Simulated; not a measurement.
# Pb2Sb2O4Cl2, Hartree-Fock: a self-consistent calculation at fixed positions

Program: an electronic-structure code (development build), plane waves with its own PAW datasets. The cell is strained, with displaced atoms. It was generated, and needn't be a real material.

## Input

Lengths are in Å, energies in eV and positions fractional. Keys for the starting density, mixing and convergence are left out.

```yaml
crystal:
  lattice:
    - [5.66639, -0.004007, 0.003393]
    - [2.837573, -6.185094, 0.005674]
    - [-0.003299, 0.00354, -5.508396]
  atoms:
    - { symbol: Pb, position: [0.357877, 0.249283, 0.74651] }
    - { symbol: Pb, position: [0.674007, 0.761027, 0.232115] }
    - { symbol: Sb, position: [0.095476, 0.83672, 0.712925] }
    - { symbol: Sb, position: [0.930154, 0.126378, 0.269167] }
    - { symbol: O, position: [0.230519, 0.022244, 0.007582] }
    - { symbol: O, position: [0.777987, 0.986235, 0.490257] }
    - { symbol: O, position: [0.74735, 0.011937, 0.003882] }
    - { symbol: O, position: [0.249167, 0.966649, 0.493262] }
    - { symbol: Cl, position: [0.746137, 0.5084, 0.741254] }
    - { symbol: Cl, position: [0.274023, 0.468018, 0.253356] }
kpoints:
  mp_grid: { grid: [2, 2, 2], shift: [0, 0, 0] }
magnetization:
  spin_polarized: false
scf:
  occupations: { method: cold, width: 0.0266 }
hamiltonian:
  pseudopotentials: { kind: paw }
  xc: hf
basis:
  ecutwfc: 420
```

## Result

The hybrid ran on the mesh above. Its free energy and density were then corrected to a 4×3×3 mesh, by adding the change that a PBE run showed between the two meshes.

- Free energy: -40759.0009 eV per cell, -4075.9001 eV per atom (its zero depends on the PAW datasets)
- Valence electrons: 96
- k-points at the start of the run: 8
- Spin: not polarised

Electrons near each atom are the smooth valence density's integral over a sphere (radii in Å: Pb 1.40, Sb 1.40, O 0.95, Cl 1.28). The spheres may overlap, only waves up to 11 Å⁻¹ are summed, and the values aren't ionic charges.

| Atom | Electrons |
|---|---|
| Pb 1 | 11.65 |
| Pb 2 | 11.75 |
| Sb 3 | 13.06 |
| Sb 4 | 13.25 |
| O 5 | 5.76 |
| O 6 | 5.92 |
| O 7 | 5.79 |
| O 8 | 5.91 |
| Cl 9 | 6.28 |
| Cl 10 | 6.28 |

Long-wave Fourier components of the smooth valence density, as its integral over the cell times exp(-iG·r), in electrons:

| h k l | d, Å | Re | Im |
|---|---|---|---|
| 0 1 0 | 6.183 | 26.7 | 1.24 |
| 0 0 1 | 5.508 | -3.56 | -1.29 |
| 1 1 0 | 5.154 | 5.10 | 3.13 |
| 1 0 0 | 5.149 | 9.39 | -0.36 |
| 0 1 -1 | 4.116 | -2.57 | 1.10 |
| 0 1 1 | 4.110 | -0.40 | -6.18 |
| 1 1 -1 | 3.767 | 2.51 | -1.68 |
| 1 0 -1 | 3.762 | -19.5 | 3.78 |
| 1 1 1 | 3.760 | -13.2 | -0.28 |
| 1 0 1 | 3.760 | 12.1 | -0.22 |
| 1 2 0 | 3.336 | 15.8 | -0.07 |
| 1 -1 0 | 3.331 | 18.4 | -1.49 |
| 0 2 0 | 3.091 | 5.30 | 1.66 |
| 1 2 -1 | 2.856 | 31.8 | -1.26 |

This state isn't known to be the ground state.
